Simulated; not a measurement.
# Te4Ni6, HSE06: a self-consistent calculation at fixed positions

Program: an electronic-structure code (development build), plane waves with its own PAW datasets. The cell is a known structure type with other elements put in, at an estimated volume. It was generated, and needn't be a real material.

## Input

Lengths are in Å, energies in eV and positions fractional. Keys for the starting density, mixing and convergence are left out.

```yaml
crystal:
  lattice:
    - [-7.414086, 0.0, 0.0]
    - [0.0, 0.0, 3.5625]
    - [0.0, 5.996603, 1.78125]
  atoms:
    - { symbol: Te, position: [0.75, 0.254, 0.492] }
    - { symbol: Te, position: [0.25, 0.746, 0.508] }
    - { symbol: Ni, position: [0.9392, 0.6602, 0.6796] }
    - { symbol: Ni, position: [0.0608, 0.3398, 0.3204] }
    - { symbol: Ni, position: [0.4392, 0.3398, 0.3204] }
    - { symbol: Ni, position: [0.5608, 0.6602, 0.6796] }
    - { symbol: Te, position: [0.0, 0.0, 0.0] }
    - { symbol: Te, position: [0.5, 0.0, 0.0] }
    - { symbol: Ni, position: [0.75, 0.4663, 0.0674] }
    - { symbol: Ni, position: [0.25, 0.5337, 0.9326] }
kpoints:
  mp_grid: { grid: [2, 3, 2], shift: [0, 0, 0] }
magnetization:
  spin_polarized: false
scf:
  occupations: { method: fermi_dirac }
hamiltonian:
  pseudopotentials: { kind: paw }
  xc: hse06
basis:
  ecutwfc: 420
```

## Result

The hybrid ran on the mesh above. Its free energy and density were then corrected to a 3×5×3 mesh, by adding the change that a PBE run showed between the two meshes.

- Free energy: -62965.0272 eV per cell, -6296.5027 eV per atom (its zero depends on the PAW datasets)
- Valence electrons: 172
- k-points at the start of the run: 8
- Spin: not polarised

Electrons near each atom are the smooth valence density's integral over a sphere (radii in Å: Te 1.40, Ni 1.38). The spheres may overlap, only waves up to 11 Å⁻¹ are summed, and the values aren't ionic charges.

| Atom | Electrons |
|---|---|
| Te 1 | 14.38 |
| Te 2 | 14.38 |
| Ni 3 | 17.83 |
| Ni 4 | 17.83 |
| Ni 5 | 17.83 |
| Ni 6 | 17.83 |
| Te 7 | 14.30 |
| Te 8 | 14.30 |
| Ni 9 | 17.85 |
| Ni 10 | 17.85 |

Long-wave Fourier components of the smooth valence density, as the integral over the cell of the density times exp(-iG·r), in electrons:

| h k l | d, Å | Re | Im |
|---|---|---|---|
| 0 0 1 | 5.997 | 1.92 | 0.00 |
| 1 0 1 | 4.662 | -7.15 | 0.00 |
| 1 0 -1 | 4.662 | 7.15 | 0.00 |
| 2 0 0 | 3.707 | 13.2 | 0.00 |
| 0 1 0 | 3.415 | -39.1 | 0.00 |
| 0 1 1 | 3.415 | -39.1 | 0.00 |
| 2 0 1 | 3.153 | -4.00 | 0.00 |
| 2 0 -1 | 3.153 | -4.00 | 0.00 |
| 1 1 0 | 3.102 | 7.51 | 0.00 |
| 1 1 1 | 3.102 | -7.54 | 0.00 |
| 1 -1 0 | 3.102 | -7.51 | 0.00 |
| 1 -1 -1 | 3.102 | 7.54 | 0.00 |
| 0 0 2 | 2.998 | 20.6 | 0.00 |
| 1 0 2 | 2.780 | 33.2 | 0.00 |

This state isn't known to be the ground state. Spin polarisation was switched off, and a magnetic state may lie much lower.
